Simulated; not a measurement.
# Tl4F8O2Se2, a composed functional: a self-consistent calculation at fixed positions

Program: an electronic-structure code (development build), plane waves with its own PAW datasets. The cell is a known structure type with other elements put in, at an estimated volume, with no exact symmetry. It was generated, and needn't be a real material.

## Input

Lengths are in Å, energies in eV and positions fractional. Keys for the starting density, mixing and convergence are left out.

```yaml
crystal:
  lattice:
    - [6.30683805, 0.26551354, 0.07835118]
    - [2.86311047, -6.69778591, -0.17568917]
    - [-0.08392082, -0.21048199, -6.57448824]
  atoms:
    - { symbol: Tl, position: [0.568159, 0.862076, 0.748205] }
    - { symbol: Tl, position: [0.434986, 0.135421, 0.233494] }
    - { symbol: F, position: [0.120614, 0.233165, 0.940494] }
    - { symbol: F, position: [0.894635, 0.766304, 0.460925] }
    - { symbol: F, position: [0.320496, 0.782585, 0.04642] }
    - { symbol: F, position: [0.666342, 0.229302, 0.555092] }
    - { symbol: F, position: [0.865234, 0.80402, 0.050625] }
    - { symbol: F, position: [0.125343, 0.205863, 0.557154] }
    - { symbol: F, position: [0.661973, 0.220316, 0.9559] }
    - { symbol: F, position: [0.336088, 0.777358, 0.445859] }
    - { symbol: Tl, position: [0.243107, 0.518405, 0.73757] }
    - { symbol: Tl, position: [0.756598, 0.486227, 0.252389] }
    - { symbol: O, position: [0.789702, 0.437237, 0.751686] }
    - { symbol: O, position: [0.230106, 0.533171, 0.245701] }
    - { symbol: Se, position: [0.896014, 0.207389, 0.740245] }
    - { symbol: Se, position: [0.105097, 0.798688, 0.254574] }
kpoints:
  mp_grid: { grid: [3, 3, 3], shift: [0.5, 0.0, 0.0] }
magnetization:
  spin_polarized: false
scf:
  occupations: { method: gaussian, width: 0.0759 }
  lower_state_search: "off"
hamiltonian:
  pseudopotentials: { kind: paw }
  xc: { exchange: { rpbe: 0.58, b88: 0.42 }, correlation: pbe }
basis:
  ecutwfc: 420
```

## Result

- Free energy: -64453.6985 eV per cell, -4028.3562 eV per atom (its zero depends on the PAW datasets)
- Energy extrapolated to zero smearing: -64453.6985 eV per cell
- Valence electrons: 152
- k-points at the start of the run: 14
- Spin: not polarised

Electrons near each atom are the smooth valence density's integral over a sphere (radii in Å: Tl 1.40, F 0.96, O 0.95, Se 1.40). The spheres may overlap, only waves up to 11 Å⁻¹ are summed, and the values aren't ionic charges.

| Atom | Electrons |
|---|---|
| Tl 1 | 11.12 |
| Tl 2 | 11.13 |
| F 3 | 6.71 |
| F 4 | 6.68 |
| F 5 | 6.70 |
| F 6 | 6.75 |
| F 7 | 6.69 |
| F 8 | 6.70 |
| F 9 | 6.69 |
| F 10 | 6.73 |
| Tl 11 | 11.12 |
| Tl 12 | 11.11 |
| O 13 | 5.88 |
| O 14 | 5.59 |
| Se 15 | 16.66 |
| Se 16 | 15.71 |

Long-wave Fourier components of the smooth valence density, as its integral over the cell times exp(-iG·r), in electrons:

| h k l | d, Å | Re | Im |
|---|---|---|---|
| 0 1 0 | 6.802 | -0.41 | -0.98 |
| 0 0 1 | 6.564 | -0.90 | 1.03 |
| 1 0 0 | 5.899 | 11.6 | -0.54 |
| 1 1 0 | 5.535 | 12.2 | 0.15 |
| 0 1 1 | 4.877 | 29.4 | -1.49 |
| 0 1 -1 | 4.584 | -25.2 | -0.88 |
| 1 0 -1 | 4.493 | 13.9 | -0.97 |
| 1 0 1 | 4.289 | -18.1 | 1.75 |
| 1 1 1 | 4.245 | 14.7 | 0.93 |
| 1 1 -1 | 4.218 | -18.4 | 2.01 |
| 1 -1 0 | 3.833 | -23.8 | 0.01 |
| 1 2 0 | 3.541 | -22.6 | 0.57 |
| 1 -1 -1 | 3.408 | 44.9 | 1.50 |
| 0 2 0 | 3.401 | -40.3 | 2.87 |

This state isn't known to be the ground state.
